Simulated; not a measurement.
# CaO2Rh, HSE06: a self-consistent calculation at fixed positions

Program: an electronic-structure code (development build), plane waves with its own PAW datasets. The cell is a known structure type with other elements put in, then strained and with its atoms displaced. It was generated, and needn't be a real material.

## Input

Lengths are in Å, energies in eV and positions fractional. Keys for the starting density, mixing and convergence are left out.

```yaml
crystal:
  lattice:
    - [-0.016012, 2.877561, -0.002936]
    - [3.29584, -1.457288, -0.002325]
    - [-0.057424, 1.444697, -5.453929]
  atoms:
    - { symbol: Ca, position: [0.46709, 0.450934, 0.481661], spin: 0.0 }
    - { symbol: O, position: [0.335375, 0.87242, 0.218021], spin: 0.0 }
    - { symbol: O, position: [0.675381, 0.118339, 0.772929], spin: 0.0 }
    - { symbol: Rh, position: [0.990597, 0.009375, 0.015421], spin: 1.0 }
kpoints:
  mp_grid: { grid: [7, 6, 4], shift: [0, 0, 0] }
magnetization:
  spin_polarized: true
scf:
  occupations: { method: fermi_dirac, width: 0.0996 }
hamiltonian:
  pseudopotentials: { kind: paw }
  xc: hse06
basis:
  ecutwfc: 420
```

## Result

- Free energy: -9357.2877 eV per cell, -2339.3219 eV per atom (its zero depends on the PAW datasets)
- Energy extrapolated to zero smearing: -9357.2874 eV per cell
- Valence electrons: 39
- k-points at the start of the run: 86
- Spin: collinear
- Total spin moment of the cell: about 1.0 μB

Electrons near each atom are the smooth valence density's integral over a sphere (radii in Å: Ca 1.40, O 0.95, Rh 1.40). The spheres may overlap, only waves up to 11 Å⁻¹ are summed, and the values aren't ionic charges. The spin moments are the program's own, from other spheres that don't overlap.

| Atom | Electrons | Spin moment, μB |
|---|---|---|
| Ca 1 | 8.55 | 0.00 |
| O 2 | 5.87 | 0.12 |
| O 3 | 5.76 | 0.06 |
| Rh 4 | 17.03 | 0.57 |

Long-wave Fourier components of the smooth valence density, as its integral over the cell times exp(-iG·r), in electrons:

| h k l | d, Å | Re | Im |
|---|---|---|---|
| 0 0 1 | 5.452 | 8.49 | -2.24 |
| 0 1 0 | 3.288 | 12.3 | -2.34 |
| 0 1 -1 | 2.825 | 10.3 | 1.41 |
| 0 1 1 | 2.806 | 21.5 | 1.05 |
| 0 0 2 | 2.726 | 6.63 | -1.20 |
| 1 -1 1 | 2.575 | 0.79 | 0.24 |
| 1 -1 0 | 2.569 | 6.38 | 1.11 |
| 1 0 0 | 2.553 | 0.73 | -0.30 |
| 1 0 1 | 2.552 | 6.30 | 1.22 |
| 1 -1 2 | 2.145 | 16.8 | -0.12 |
| 1 -1 -1 | 2.135 | 4.26 | 2.36 |
| 1 0 -1 | 2.130 | 16.6 | 1.23 |
| 1 0 2 | 2.127 | 4.87 | -2.64 |
| 0 1 -2 | 2.107 | -2.41 | 0.91 |

This state isn't known to be the ground state.
